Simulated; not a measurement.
# BSmRh3, a composed functional: a self-consistent calculation at fixed positions

Program: an electronic-structure code (development build), plane waves with its own PAW datasets. The cell is a known structure type with other elements put in, then strained and with its atoms displaced. It was generated, and needn't be a real material.

## Input

Lengths are in Å, energies in eV and positions fractional. Keys for the starting density, mixing and convergence are left out.

```yaml
crystal:
  lattice:
    - [4.470377, -0.008069, -0.012604]
    - [-0.008069, 4.274867, -0.0512]
    - [-0.012604, -0.0512, 4.209935]
  atoms:
    - { symbol: B, position: [0.494909, 0.511992, 0.474906] }
    - { symbol: Sm, position: [0.986121, 0.028836, 0.008868] }
    - { symbol: Rh, position: [0.968878, 0.509641, 0.544585] }
    - { symbol: Rh, position: [0.490762, 0.971975, 0.518569] }
    - { symbol: Rh, position: [0.516337, 0.439398, 0.036946] }
kpoints:
  mp_grid: { grid: [4, 4, 4], shift: [0.0, 0.0, 0.5] }
magnetization:
  spin_polarized: false
scf:
  occupations: { method: cold, width: 0.2272 }
  lower_state_search: "off"
hamiltonian:
  pseudopotentials: { kind: paw }
  xc: { exchange: { rpw86: 0.85, b88: 0.15 }, correlation: lyp }
basis:
  ecutwfc: 420
```

## Result

- Free energy: -27769.6432 eV per cell, -5553.9286 eV per atom (its zero depends on the PAW datasets)
- Energy extrapolated to zero smearing: -27769.6350 eV per cell
- Valence electrons: 70
- k-points at the start of the run: 32
- Spin: not polarised

Electrons near each atom are the smooth valence density's integral over a sphere (radii in Å: B 1.15, Sm 1.40, Rh 1.40). The spheres may overlap, only waves up to 11 Å⁻¹ are summed, and the values aren't ionic charges.

| Atom | Electrons |
|---|---|
| B 1 | 3.44 |
| Sm 2 | 13.80 |
| Rh 3 | 16.31 |
| Rh 4 | 16.40 |
| Rh 5 | 16.52 |

Long-wave Fourier components of the smooth valence density, as its integral over the cell times exp(-iG·r), in electrons:

| h k l | d, Å | Re | Im |
|---|---|---|---|
| 1 0 0 | 4.470 | -4.30 | 4.24 |
| 0 1 0 | 4.274 | -3.46 | -3.71 |
| 0 0 1 | 4.209 | -3.79 | 1.20 |
| 1 -1 0 | 3.095 | -1.87 | -4.07 |
| 1 1 0 | 3.083 | -0.75 | -1.97 |
| 1 0 -1 | 3.073 | 0.35 | -3.53 |
| 1 0 1 | 3.055 | -0.12 | 4.48 |
| 0 1 -1 | 3.036 | 1.38 | -8.55 |
| 0 1 1 | 2.963 | -1.48 | -7.65 |
| 1 1 -1 | 2.513 | 30.7 | 11.2 |
| 1 -1 1 | 2.510 | 30.5 | -7.08 |
| 1 -1 -1 | 2.478 | 30.8 | 4.62 |
| 1 1 1 | 2.462 | 32.2 | -0.97 |
| 2 0 0 | 2.235 | 29.4 | 3.43 |

This state isn't known to be the ground state.
